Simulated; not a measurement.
# K2Nd2S4, r2SCAN: a self-consistent calculation at fixed positions

Program: an electronic-structure code (development build), plane waves with its own PAW datasets. The cell matches entry 2020009 of the Crystallography Open Database, at 1.017 times its volume per atom.

## Input

Lengths are in Å, energies in eV and positions fractional. Keys for the starting density, mixing and convergence are left out.

```yaml
crystal:
  lattice:
    - [0.0, 2.41671582, 14.68136156]
    - [4.1858715, 0.0, 0.0]
    - [0.0, -2.41671582, 7.34068078]
  atoms:
    - { symbol: K, position: [0.0, 0.0, 0.0] }
    - { symbol: K, position: [0.5, 0.5, 0.0] }
    - { symbol: Nd, position: [0.0, 0.5, 0.5], spin: 3.0 }
    - { symbol: Nd, position: [0.5, 0.0, 0.5], spin: 3.0 }
    - { symbol: S, position: [0.23595, 0.0, 0.23595] }
    - { symbol: S, position: [0.73595, 0.5, 0.23595] }
    - { symbol: S, position: [0.26405, 0.5, 0.76405] }
    - { symbol: S, position: [0.76405, 0.0, 0.76405] }
kpoints:
  mp_grid: { grid: [3, 4, 5], shift: [0.0, 0.0, 0.0] }
magnetization:
  spin_polarized: true
scf:
  occupations: { method: fermi_dirac }
hamiltonian:
  pseudopotentials: { kind: paw }
  xc: r2scan
total_charge: -1
basis:
  ecutwfc: 500
```

## Result

- Free energy: -21408.5077 eV per cell, -2676.0635 eV per atom (its zero depends on the PAW datasets)
- Energy extrapolated to zero smearing: -21408.4441 eV per cell
- Valence electrons: 71
- k-points at the start of the run: 31 (the crystal's symmetry wasn't imposed)
- Spin: collinear
- Total spin moment of the cell: about 7.0 μB

Electrons near each atom are the smooth valence density's integral over a sphere (radii in Å: K 1.40, Nd 1.40, S 1.32). The spheres may overlap, only waves up to 11 Å⁻¹ are summed, and the values aren't ionic charges. The spin moments are the program's own, from other spheres that don't overlap.

| Atom | Electrons | Spin moment, μB |
|---|---|---|
| K 1 | 7.86 | 0.00 |
| K 2 | 7.86 | 0.00 |
| Nd 3 | 11.60 | 3.40 |
| Nd 4 | 11.60 | 3.40 |
| S 5 | 5.44 | -0.03 |
| S 6 | 5.44 | -0.03 |
| S 7 | 5.44 | -0.03 |
| S 8 | 5.44 | -0.03 |

Long-wave Fourier components of the smooth valence density, as its integral over the cell times exp(-iG·r), in electrons:

| h k l | d, Å | Re | Im |
|---|---|---|---|
| 2 0 1 | 7.341 | -13.9 | 0.00 |
| 4 0 2 | 3.670 | 15.6 | 0.00 |
| 0 0 1 | 3.577 | -3.10 | 0.00 |
| 1 1 0 | 3.577 | -3.10 | 0.00 |
| 1 -1 0 | 3.577 | -3.10 | 0.00 |
| 2 0 0 | 3.443 | 13.5 | 0.00 |
| 1 1 1 | 3.443 | 13.5 | 0.00 |
| 1 -1 1 | 3.443 | 13.5 | 0.00 |
| 2 0 2 | 3.028 | 34.1 | 0.00 |
| 3 1 1 | 3.028 | 34.0 | 0.00 |
| 3 -1 1 | 3.028 | 34.0 | 0.00 |
| 4 0 1 | 2.799 | 1.30 | 0.00 |
| 3 1 2 | 2.799 | 1.30 | 0.00 |
| 3 -1 2 | 2.799 | 1.30 | 0.00 |

This state isn't known to be the ground state. An open f shell has many self-consistent states, and a run often ends in a higher one.
